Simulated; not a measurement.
# O6La2Pt, r2SCAN: a self-consistent calculation at fixed positions

Program: an electronic-structure code (development build), plane waves with its own PAW datasets. The cell is a known structure type with other elements put in, then strained and with its atoms displaced. It was generated, and needn't be a real material.

## Input

Lengths are in Å, energies in eV and positions fractional. Keys for the starting density, mixing and convergence are left out.

```yaml
crystal:
  lattice:
    - [0.005827, 4.137184, 0.004994]
    - [4.185437, 0.005827, -0.005327]
    - [2.106048, 2.06174, -8.067483]
  atoms:
    - { symbol: O, position: [0.312258, 0.317054, 0.875695] }
    - { symbol: O, position: [0.696915, 0.188437, 0.118739] }
    - { symbol: O, position: [0.810343, 0.79765, 0.878615] }
    - { symbol: O, position: [0.202057, 0.686129, 0.115304] }
    - { symbol: O, position: [0.750532, 0.252326, 0.496955] }
    - { symbol: O, position: [0.249558, 0.735197, 0.503223] }
    - { symbol: La, position: [0.174581, 0.18296, 0.652264] }
    - { symbol: La, position: [0.826487, 0.820936, 0.352696] }
    - { symbol: Pt, position: [0.505079, 0.496367, 0.999432] }
kpoints:
  mp_grid: { grid: [5, 5, 3], shift: [0.5, 0.5, 0.0] }
magnetization:
  spin_polarized: false
scf:
  occupations: { method: fermi_dirac }
  lower_state_search: "off"
hamiltonian:
  pseudopotentials: { kind: paw }
  xc: r2scan
total_charge: -1
basis:
  ecutwfc: 500
```

## Result

- Free energy: -28467.9640 eV per cell, -3163.1071 eV per atom (its zero depends on the PAW datasets)
- Energy extrapolated to zero smearing: -28467.8918 eV per cell
- Valence electrons: 77
- k-points at the start of the run: 38
- Spin: not polarised

Electrons near each atom are the smooth valence density's integral over a sphere (radii in Å: O 0.95, La 1.40, Pt 1.40). The spheres may overlap, only waves up to 11 Å⁻¹ are summed, and the values aren't ionic charges.

| Atom | Electrons |
|---|---|
| O 1 | 5.82 |
| O 2 | 5.82 |
| O 3 | 5.85 |
| O 4 | 5.84 |
| O 5 | 5.76 |
| O 6 | 5.76 |
| La 7 | 8.35 |
| La 8 | 8.34 |
| Pt 9 | 18.93 |

Long-wave Fourier components of the smooth valence density, as its integral over the cell times exp(-iG·r), in electrons:

| h k l | d, Å | Re | Im |
|---|---|---|---|
| 0 0 1 | 8.067 | 10.9 | 0.56 |
| 0 1 1 | 4.054 | -7.45 | -0.65 |
| 0 1 0 | 4.049 | -9.17 | -0.19 |
| 0 0 2 | 4.034 | 21.3 | 0.24 |
| 1 0 0 | 4.010 | -7.64 | 0.36 |
| 1 0 1 | 4.005 | -7.41 | 0.30 |
| 0 1 2 | 3.307 | -21.2 | -0.08 |
| 0 1 -1 | 3.299 | -20.1 | 0.42 |
| 1 0 -1 | 3.283 | -21.0 | 0.20 |
| 1 0 2 | 3.275 | -20.8 | 0.66 |
| 1 1 1 | 2.946 | 9.09 | -1.11 |
| 1 -1 0 | 2.938 | 9.07 | 0.33 |
| 1 1 2 | 2.768 | 14.7 | -11.7 |
| 1 1 0 | 2.768 | 14.4 | 11.8 |

This state isn't known to be the ground state.
